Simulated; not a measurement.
# NH3, LDA: a self-consistent calculation at fixed positions

Program: an electronic-structure code (development build), plane waves with its own PAW datasets. The system is an isolated atom, molecule or cluster in a periodic box.

## Input

Lengths are in Å, energies in eV and positions fractional. Keys for the starting density, mixing and convergence are left out.

```yaml
crystal:
  lattice:
    - [12.190946, 0.0, 0.0]
    - [0.0, 12.175245, 0.0]
    - [0.0, 0.0, 11.042984]
  atoms:
    - { symbol: "N", position: [0.517039683, 0.493354486, 0.522271467] }
    - { symbol: H, position: [0.567256858, 0.566698782, 0.517645053] }
    - { symbol: H, position: [0.532965571, 0.433301218, 0.477728533] }
    - { symbol: H, position: [0.432743142, 0.512155274, 0.49167384] }
kpoints:
  mp_grid: { grid: [1, 1, 1], shift: [0.0, 0.0, 0.0] }
magnetization:
  spin_polarized: false
scf:
  occupations: { method: fermi_dirac, width: 0.0211 }
  lower_state_search: "off"
hamiltonian:
  pseudopotentials: { kind: paw }
  xc: lda
basis:
  ecutwfc: 420
```

## Result

- Free energy: -420.7514 eV per cell, -105.1879 eV per atom (its zero depends on the PAW datasets)
- Energy extrapolated to zero smearing: -420.7514 eV per cell
- Valence electrons: 8
- k-points at the start of the run: 1
- Spin: not polarised

Electrons near each atom are the smooth valence density's integral over a sphere (radii in Å: N 1.02, H 0.66). The spheres may overlap, only waves up to 11 Å⁻¹ are summed, and the values aren't ionic charges.

| Atom | Electrons |
|---|---|
| N 1 | 5.40 |
| H 2 | 0.82 |
| H 3 | 1.20 |
| H 4 | 0.80 |

Long-wave Fourier components of the smooth valence density, as its integral over the cell times exp(-iG·r), in electrons:

| h k l | d, Å | Re | Im |
|---|---|---|---|
| 1 0 0 | 12.191 | -7.60 | 0.73 |
| 0 1 0 | 12.175 | -7.65 | -0.17 |
| 0 0 1 | 11.043 | -7.61 | 0.73 |
| 1 1 0 | 8.615 | 7.27 | -0.48 |
| 1 -1 0 | 8.615 | 7.28 | -0.86 |
| 1 0 1 | 8.184 | 7.14 | -1.39 |
| 1 0 -1 | 8.184 | 7.34 | 0.01 |
| 0 1 1 | 8.180 | 7.28 | -0.54 |
| 0 1 -1 | 8.180 | 7.29 | 0.87 |
| 1 1 1 | 6.792 | -6.82 | 1.13 |
| 1 1 -1 | 6.792 | -7.02 | -0.20 |
| 1 -1 1 | 6.792 | -6.85 | 1.51 |
| 1 -1 -1 | 6.792 | -7.03 | 0.13 |
| 2 0 0 | 6.096 | 6.54 | -1.33 |

This state isn't known to be the ground state.
